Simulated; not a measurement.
# N2S8C2, a composed functional: a self-consistent calculation at fixed positions

Program: an electronic-structure code (development build), plane waves with its own PAW datasets. The cell is disordered. It was generated, and needn't be a real material.

## Input

Lengths are in Å, energies in eV and positions fractional. Keys for the starting density, mixing and convergence are left out.

```yaml
crystal:
  lattice:
    - [6.659477, 0.504088, -0.988519]
    - [-0.031382, 6.512158, 0.699865]
    - [0.868882, 0.033037, 5.37968]
  atoms:
    - { symbol: "N", position: [0.653778, 0.262215, 0.839696] }
    - { symbol: S, position: [0.01174, 0.703683, 0.55165] }
    - { symbol: S, position: [0.986648, 0.261466, 0.582872] }
    - { symbol: S, position: [0.858429, 0.557266, 0.033579] }
    - { symbol: S, position: [0.239167, 0.333338, 0.013451] }
    - { symbol: S, position: [0.475436, 0.621421, 0.663064] }
    - { symbol: S, position: [0.831474, 0.978076, 0.152682] }
    - { symbol: "N", position: [0.432944, 0.99237, 0.916515] }
    - { symbol: C, position: [0.693809, 0.951846, 0.619699] }
    - { symbol: C, position: [0.420333, 0.657458, 0.14274] }
    - { symbol: S, position: [0.30503, 0.999839, 0.405182] }
    - { symbol: S, position: [0.597899, 0.307624, 0.349708] }
kpoints:
  mp_grid: { grid: [3, 3, 4], shift: [0.5, 0.5, 0.5] }
magnetization:
  spin_polarized: false
scf:
  occupations: { method: fermi_dirac, width: 0.0167 }
  lower_state_search: "off"
hamiltonian:
  pseudopotentials: { kind: paw }
  xc: { exchange: r2scan, correlation: pbe }
basis:
  ecutwfc: 500
```

## Result

- Free energy: -8484.4369 eV per cell, -707.0364 eV per atom (its zero depends on the PAW datasets)
- Energy extrapolated to zero smearing: -8484.4322 eV per cell
- Valence electrons: 66
- k-points at the start of the run: 18
- Spin: not polarised

Electrons near each atom are the smooth valence density's integral over a sphere (radii in Å: N 1.02, S 1.32, C 1.06). The spheres may overlap, only waves up to 11 Å⁻¹ are summed, and the values aren't ionic charges.

| Atom | Electrons |
|---|---|
| N 1 | 4.12 |
| S 2 | 4.79 |
| S 3 | 4.76 |
| S 4 | 4.76 |
| S 5 | 4.76 |
| S 6 | 4.79 |
| S 7 | 4.78 |
| N 8 | 4.11 |
| C 9 | 2.85 |
| C 10 | 2.84 |
| S 11 | 4.76 |
| S 12 | 4.79 |

Long-wave Fourier components of the smooth valence density, as its integral over the cell times exp(-iG·r), in electrons:

| h k l | d, Å | Re | Im |
|---|---|---|---|
| 1 0 0 | 6.741 | -5.76 | 4.20 |
| 0 1 0 | 6.500 | 1.26 | -3.63 |
| 0 0 1 | 5.416 | 0.33 | 1.88 |
| 1 1 0 | 4.808 | -0.55 | 0.69 |
| 1 -1 0 | 4.561 | -4.34 | -0.81 |
| 0 1 1 | 4.407 | -2.09 | -3.68 |
| 1 0 1 | 4.237 | -5.10 | -0.86 |
| 1 0 -1 | 4.207 | -2.02 | 1.96 |
| 0 1 -1 | 3.952 | -2.88 | -1.03 |
| 1 1 1 | 3.761 | -3.91 | -0.16 |
| 1 -1 -1 | 3.620 | 2.96 | 4.31 |
| 1 1 -1 | 3.450 | -5.77 | 2.23 |
| 2 0 0 | 3.371 | 2.85 | 4.83 |
| 1 -1 1 | 3.370 | -1.90 | -2.87 |

This state isn't known to be the ground state.
